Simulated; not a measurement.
# Cd4As6I2, PBE: a self-consistent calculation at fixed positions

Program: an electronic-structure code (development build), plane waves with its own PAW datasets. The cell is strained, with displaced atoms. It was generated, and needn't be a real material.

## Input

Lengths are in Å, energies in eV and positions fractional. Keys for the starting density, mixing and convergence are left out.

```yaml
crystal:
  lattice:
    - [4.168339, 4.765567, 0.010795]
    - [4.169472, -4.766563, 0.011075]
    - [1.432235, 5.5e-05, -7.716136]
  atoms:
    - { symbol: Cd, position: [0.363357, 0.095645, 0.67294] }
    - { symbol: Cd, position: [0.93669, 0.633184, 0.80738] }
    - { symbol: Cd, position: [0.596528, 0.876537, 0.279046] }
    - { symbol: Cd, position: [0.096745, 0.389075, 0.226949] }
    - { symbol: As, position: [0.130167, 0.085264, 0.001917] }
    - { symbol: As, position: [0.908772, 0.817757, 0.479828] }
    - { symbol: As, position: [0.830922, 0.924582, 0.984119] }
    - { symbol: As, position: [0.106633, 0.193958, 0.523276] }
    - { symbol: As, position: [0.796595, 0.201478, 0.750857] }
    - { symbol: As, position: [0.162104, 0.761302, 0.214147] }
    - { symbol: I, position: [0.395608, 0.612669, 0.730581] }
    - { symbol: I, position: [0.612244, 0.386197, 0.244927] }
kpoints:
  mp_grid: { grid: [3, 3, 3], shift: [0.5, 0.5, 0.0] }
magnetization:
  spin_polarized: false
scf:
  occupations: { method: fermi_dirac, width: 0.1233 }
  lower_state_search: "off"
hamiltonian:
  pseudopotentials: { kind: paw }
  xc: pbe
basis:
  ecutwfc: 420
```

## Result

- Free energy: -77179.4108 eV per cell, -6431.6176 eV per atom (its zero depends on the PAW datasets)
- Energy extrapolated to zero smearing: -77179.4027 eV per cell
- Valence electrons: 204
- k-points at the start of the run: 14
- Spin: not polarised

Electrons near each atom are the smooth valence density's integral over a sphere (radii in Å: Cd 1.40, As 1.40, I 1.40). The spheres may overlap, only waves up to 11 Å⁻¹ are summed, and the values aren't ionic charges.

| Atom | Electrons |
|---|---|
| Cd 1 | 18.89 |
| Cd 2 | 18.73 |
| Cd 3 | 18.71 |
| Cd 4 | 18.91 |
| As 5 | 14.43 |
| As 6 | 13.95 |
| As 7 | 14.61 |
| As 8 | 14.33 |
| As 9 | 14.02 |
| As 10 | 14.17 |
| I 11 | 15.09 |
| I 12 | 15.10 |

Long-wave Fourier components of the smooth valence density, as its integral over the cell times exp(-iG·r), in electrons:

| h k l | d, Å | Re | Im |
|---|---|---|---|
| 0 0 1 | 7.720 | -0.79 | -1.12 |
| 0 1 0 | 6.218 | 18.0 | 3.65 |
| 1 0 0 | 6.216 | 30.2 | -3.76 |
| 0 1 1 | 5.201 | 5.90 | 12.9 |
| 1 0 1 | 5.201 | 12.8 | 9.16 |
| 1 -1 0 | 4.766 | 13.0 | 2.97 |
| 0 1 -1 | 4.549 | -7.47 | -0.40 |
| 1 0 -1 | 4.548 | 11.4 | 4.50 |
| 1 1 0 | 4.101 | -16.0 | 4.44 |
| 1 -1 1 | 4.056 | 15.7 | 3.42 |
| 1 -1 -1 | 4.055 | -20.1 | -0.43 |
| 1 1 1 | 3.926 | 13.0 | 10.5 |
| 0 0 2 | 3.860 | -50.3 | -8.44 |
| 0 1 2 | 3.500 | 20.7 | -9.54 |

This state isn't known to be the ground state.
